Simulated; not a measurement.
# Ga6Hf4, PBE: a self-consistent calculation at fixed positions

Program: an electronic-structure code (development build), plane waves with its own PAW datasets. The cell matches entry 1522706 of the Crystallography Open Database, at 1.008 times its volume per atom.

## Input

Lengths are in Å, energies in eV and positions fractional. Keys for the starting density, mixing and convergence are left out.

```yaml
crystal:
  lattice:
    - [0.0, 6.83216648, 2.74289178]
    - [4.71284147, 0.0, 2.74289178]
    - [4.71284147, 6.83216648, 0.0]
  atoms:
    - { symbol: Ga, position: [0.62, 0.62, 0.38] }
    - { symbol: Ga, position: [0.87, 0.87, 0.63] }
    - { symbol: Hf, position: [0.875, 0.125, 0.233] }
    - { symbol: Hf, position: [0.125, 0.875, 0.767] }
    - { symbol: Hf, position: [0.483, 0.017, 0.125] }
    - { symbol: Hf, position: [0.017, 0.483, 0.375] }
    - { symbol: Ga, position: [0.435, 0.565, 0.805] }
    - { symbol: Ga, position: [0.565, 0.435, 0.195] }
    - { symbol: Ga, position: [0.055, 0.445, 0.685] }
    - { symbol: Ga, position: [0.445, 0.055, 0.815] }
kpoints:
  mp_grid: { grid: [4, 4, 4], shift: [0.5, 0.0, 0.5] }
magnetization:
  spin_polarized: true
scf:
  occupations: { method: fermi_dirac }
hamiltonian:
  pseudopotentials: { kind: paw }
  xc: pbe
basis:
  ecutwfc: 420
```

## Result

- Free energy: -85587.9568 eV per cell, -8558.7957 eV per atom (its zero depends on the PAW datasets)
- Energy extrapolated to zero smearing: -85587.8620 eV per cell
- Valence electrons: 182
- k-points at the start of the run: 15
- Spin: collinear, with every site's spin moment under 0.01 μB

Electrons near each atom are the smooth valence density's integral over a sphere (radii in Å: Ga 1.40, Hf 1.40). The spheres may overlap, only waves up to 11 Å⁻¹ are summed, and the values aren't ionic charges.

| Atom | Electrons |
|---|---|
| Ga 1 | 12.34 |
| Ga 2 | 12.34 |
| Hf 3 | 23.95 |
| Hf 4 | 23.95 |
| Hf 5 | 23.95 |
| Hf 6 | 23.95 |
| Ga 7 | 12.36 |
| Ga 8 | 12.36 |
| Ga 9 | 12.36 |
| Ga 10 | 12.36 |

Long-wave Fourier components of the smooth valence density, as its integral over the cell times exp(-iG·r), in electrons:

| h k l | d, Å | Re | Im |
|---|---|---|---|
| 0 0 1 | 4.479 | -3.43 | -9.76 |
| 0 1 0 | 4.479 | 9.76 | 3.43 |
| 1 0 0 | 4.479 | 9.76 | 3.43 |
| 1 1 1 | 4.479 | -3.43 | 9.76 |
| 1 1 2 | 3.879 | -20.5 | 0.00 |
| 1 -1 0 | 3.879 | -20.5 | 0.00 |
| 2 0 2 | 3.416 | -3.25 | 0.00 |
| 1 0 2 | 3.285 | -1.93 | 14.4 |
| 1 -1 1 | 3.285 | 14.4 | 1.93 |
| 2 0 1 | 3.285 | 14.4 | -1.93 |
| 2 1 2 | 3.285 | -1.93 | -14.4 |
| 2 1 3 | 2.766 | -52.9 | 0.00 |
| 2 -1 1 | 2.766 | 52.9 | 0.00 |
| 0 1 2 | 2.674 | -19.4 | -28.1 |

This state isn't known to be the ground state.
